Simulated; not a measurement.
# PdF, PBE: a self-consistent calculation at fixed positions

Program: an electronic-structure code (development build), plane waves with its own PAW datasets. The cell is a known structure type with other elements put in, at an estimated volume. It was generated, and needn't be a real material.

## Input

Lengths are in Å, energies in eV and positions fractional. Keys for the starting density, mixing and convergence are left out.

```yaml
crystal:
  lattice:
    - [0.0, 2.31102278, 2.31102278]
    - [2.31102278, 0.0, 2.31102278]
    - [2.31102278, 2.31102278, 0.0]
  atoms:
    - { symbol: Pd, position: [0.0, 0.0, 0.0] }
    - { symbol: F, position: [0.5, 0.5, 0.5] }
kpoints:
  mp_grid: { grid: [7, 7, 7], shift: [0.0, 0.0, 0.0] }
magnetization:
  spin_polarized: false
scf:
  occupations: { method: fermi_dirac }
  lower_state_search: "off"
hamiltonian:
  pseudopotentials: { kind: paw }
  xc: pbe
basis:
  ecutwfc: 420
```

## Result

- Free energy: -7778.7991 eV per cell, -3889.3996 eV per atom (its zero depends on the PAW datasets)
- Energy extrapolated to zero smearing: -7778.7596 eV per cell
- Valence electrons: 25
- k-points at the start of the run: 20
- Spin: not polarised

Electrons near each atom are the smooth valence density's integral over a sphere (radii in Å: Pd 1.40, F 0.96). The spheres may overlap, only waves up to 11 Å⁻¹ are summed, and the values aren't ionic charges.

| Atom | Electrons |
|---|---|
| Pd 1 | 17.04 |
| F 2 | 6.67 |

Long-wave Fourier components of the smooth valence density, as its integral over the cell times exp(-iG·r), in electrons:

| h k l | d, Å | Re | Im |
|---|---|---|---|
| 0 0 1 | 2.668 | 5.53 | 0.00 |
| 0 1 0 | 2.668 | 5.53 | 0.00 |
| 1 0 0 | 2.668 | 5.53 | 0.00 |
| 1 1 1 | 2.668 | 5.53 | 0.00 |
| 0 1 1 | 2.311 | 13.6 | 0.00 |
| 1 0 1 | 2.311 | 13.6 | 0.00 |
| 1 1 0 | 2.311 | 13.6 | 0.00 |
| 0 1 -1 | 1.634 | 8.27 | 0.00 |
| 1 0 -1 | 1.634 | 8.27 | 0.00 |
| 1 1 2 | 1.634 | 8.27 | 0.00 |
| 1 2 1 | 1.634 | 8.27 | 0.00 |
| 1 -1 0 | 1.634 | 8.27 | 0.00 |
| 2 1 1 | 1.634 | 8.27 | 0.00 |
| 0 1 2 | 1.394 | 1.17 | 0.00 |

This state isn't known to be the ground state.
